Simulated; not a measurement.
# Cd2In4S8, r2SCAN: a self-consistent calculation at fixed positions

Program: an electronic-structure code (development build), plane waves with its own PAW datasets. The cell is strained, with displaced atoms. It was generated, and needn't be a real material.

## Input

Lengths are in Å, energies in eV and positions fractional. Keys for the starting density, mixing and convergence are left out.

```yaml
crystal:
  lattice:
    - [0.064165, 5.442285, 5.404526]
    - [5.408552, 0.057783, 5.410907]
    - [5.383478, 5.423592, 0.082858]
  atoms:
    - { symbol: Cd, position: [0.990246, 0.98537, 0.016282] }
    - { symbol: Cd, position: [0.232947, 0.253177, 0.263076] }
    - { symbol: In, position: [0.628969, 0.641133, 0.627581] }
    - { symbol: In, position: [0.10584, 0.63675, 0.643918] }
    - { symbol: In, position: [0.606954, 0.629976, 0.153544] }
    - { symbol: In, position: [0.625166, 0.112534, 0.625278] }
    - { symbol: S, position: [0.381797, 0.375442, 0.375284] }
    - { symbol: S, position: [0.396566, 0.880131, 0.850221] }
    - { symbol: S, position: [0.391723, 0.360777, 0.850392] }
    - { symbol: S, position: [0.876776, 0.38525, 0.874343] }
    - { symbol: S, position: [0.843243, 0.398807, 0.387152] }
    - { symbol: S, position: [0.895629, 0.858456, 0.842988] }
    - { symbol: S, position: [0.391281, 0.824414, 0.39427] }
    - { symbol: S, position: [0.869355, 0.839671, 0.416274] }
kpoints:
  mp_grid: { grid: [3, 3, 3], shift: [0.0, 0.0, 0.5] }
magnetization:
  spin_polarized: false
scf:
  occupations: { method: fermi_dirac }
  lower_state_search: "off"
hamiltonian:
  pseudopotentials: { kind: paw }
  xc: r2scan
basis:
  ecutwfc: 500
```

## Result

- Free energy: -46239.8237 eV per cell, -3302.8446 eV per atom (its zero depends on the PAW datasets)
- Energy extrapolated to zero smearing: -46239.8237 eV per cell
- Valence electrons: 140
- k-points at the start of the run: 14
- Spin: not polarised

Electrons near each atom are the smooth valence density's integral over a sphere (radii in Å: Cd 1.40, In 1.40, S 1.32). The spheres may overlap, only waves up to 11 Å⁻¹ are summed, and the values aren't ionic charges.

| Atom | Electrons |
|---|---|
| Cd 1 | 18.77 |
| Cd 2 | 18.79 |
| In 3 | 11.51 |
| In 4 | 11.58 |
| In 5 | 11.44 |
| In 6 | 11.42 |
| S 7 | 5.40 |
| S 8 | 5.45 |
| S 9 | 5.37 |
| S 10 | 5.37 |
| S 11 | 5.45 |
| S 12 | 5.52 |
| S 13 | 5.50 |
| S 14 | 5.54 |

Long-wave Fourier components of the smooth valence density, as the integral over the cell of the density times exp(-iG·r), in electrons:

| h k l | d, Å | Re | Im |
|---|---|---|---|
| 1 1 1 | 6.289 | 0.76 | 0.82 |
| 0 1 0 | 6.200 | 1.11 | 3.79 |
| 1 0 0 | 6.189 | 2.61 | 0.85 |
| 0 0 1 | 6.161 | -3.09 | -0.79 |
| 1 0 1 | 5.404 | 1.01 | -1.10 |
| 1 1 0 | 5.365 | -2.61 | 1.24 |
| 0 1 1 | 5.363 | -1.10 | 1.45 |
| 2 1 1 | 3.834 | 30.6 | 5.32 |
| 1 2 1 | 3.825 | 30.9 | -0.70 |
| 1 1 2 | 3.820 | 31.3 | -0.64 |
| 1 -1 0 | 3.793 | 30.8 | 0.46 |
| 0 1 -1 | 3.781 | 30.9 | -2.57 |
| 1 0 -1 | 3.762 | 30.9 | -0.79 |
| 2 1 2 | 3.278 | 22.7 | -27.6 |

This state isn't known to be the ground state.
